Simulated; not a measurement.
# C2N2F8, a composed functional: a self-consistent calculation at fixed positions

Program: an electronic-structure code (development build), plane waves with its own PAW datasets. The cell is a known structure type with other elements put in, then strained and with its atoms displaced. It was generated, and needn't be a real material.

## Input

Lengths are in Å, energies in eV and positions fractional. Keys for the starting density, mixing and convergence are left out.

```yaml
crystal:
  lattice:
    - [4.342422, -0.055736, 0.036984]
    - [-0.055736, 4.283165, -0.053842]
    - [0.04515, -0.065731, 5.209701]
  atoms:
    - { symbol: C, position: [0.007345, 0.488656, 0.500711] }
    - { symbol: C, position: [0.482382, 0.012328, 0.497975] }
    - { symbol: "N", position: [0.006668, 0.995707, 0.001587] }
    - { symbol: "N", position: [0.517851, 0.478298, 3.9e-05] }
    - { symbol: F, position: [0.016099, 0.002916, 0.273806] }
    - { symbol: F, position: [0.49504, 0.500317, 0.693238] }
    - { symbol: F, position: [0.008647, 0.00666, 0.727805] }
    - { symbol: F, position: [0.50289, 0.511485, 0.277702] }
    - { symbol: F, position: [0.305575, 0.802729, 0.999462] }
    - { symbol: F, position: [0.205633, 0.268928, 0.012755] }
    - { symbol: F, position: [0.699576, 0.201329, 0.008496] }
    - { symbol: F, position: [0.791306, 0.682839, 0.992787] }
kpoints:
  mp_grid: { grid: [4, 4, 4], shift: [0.5, 0.0, 0.0] }
magnetization:
  spin_polarized: false
scf:
  occupations: { method: fermi_dirac }
  lower_state_search: "off"
hamiltonian:
  pseudopotentials: { kind: paw }
  xc: { exchange: { rpbe: 0.38, rpw86: 0.62 }, correlation: pbe }
basis:
  ecutwfc: 420
```

## Result

- Free energy: -7741.6777 eV per cell, -645.1398 eV per atom (its zero depends on the PAW datasets)
- Energy extrapolated to zero smearing: -7741.5452 eV per cell
- Valence electrons: 74
- k-points at the start of the run: 32
- Spin: not polarised

Electrons near each atom are the smooth valence density's integral over a sphere (radii in Å: C 1.06, N 1.02, F 0.96). The spheres may overlap, only waves up to 11 Å⁻¹ are summed, and the values aren't ionic charges.

| Atom | Electrons |
|---|---|
| C 1 | 2.82 |
| C 2 | 2.82 |
| N 3 | 5.78 |
| N 4 | 5.54 |
| F 5 | 6.82 |
| F 6 | 6.67 |
| F 7 | 6.80 |
| F 8 | 6.79 |
| F 9 | 6.82 |
| F 10 | 6.96 |
| F 11 | 6.92 |
| F 12 | 6.91 |

Long-wave Fourier components of the smooth valence density, as its integral over the cell times exp(-iG·r), in electrons:

| h k l | d, Å | Re | Im |
|---|---|---|---|
| 0 0 1 | 5.208 | 22.2 | -0.86 |
| 1 0 0 | 4.341 | -0.79 | -1.16 |
| 0 1 0 | 4.281 | 0.60 | -1.21 |
| 1 0 1 | 3.362 | 0.24 | 1.07 |
| 0 1 -1 | 3.348 | 2.36 | -0.47 |
| 1 0 -1 | 3.307 | 0.98 | 0.49 |
| 0 1 1 | 3.268 | 1.40 | -0.45 |
| 1 -1 0 | 3.088 | 21.8 | -2.32 |
| 1 1 0 | 3.010 | 21.2 | -3.43 |
| 1 -1 1 | 2.691 | 3.08 | -1.96 |
| 1 -1 -1 | 2.622 | 2.88 | -1.68 |
| 1 1 -1 | 2.613 | 3.13 | -1.21 |
| 0 0 2 | 2.604 | 10.2 | -2.25 |
| 1 1 1 | 2.599 | 2.01 | -1.60 |

This state isn't known to be the ground state.
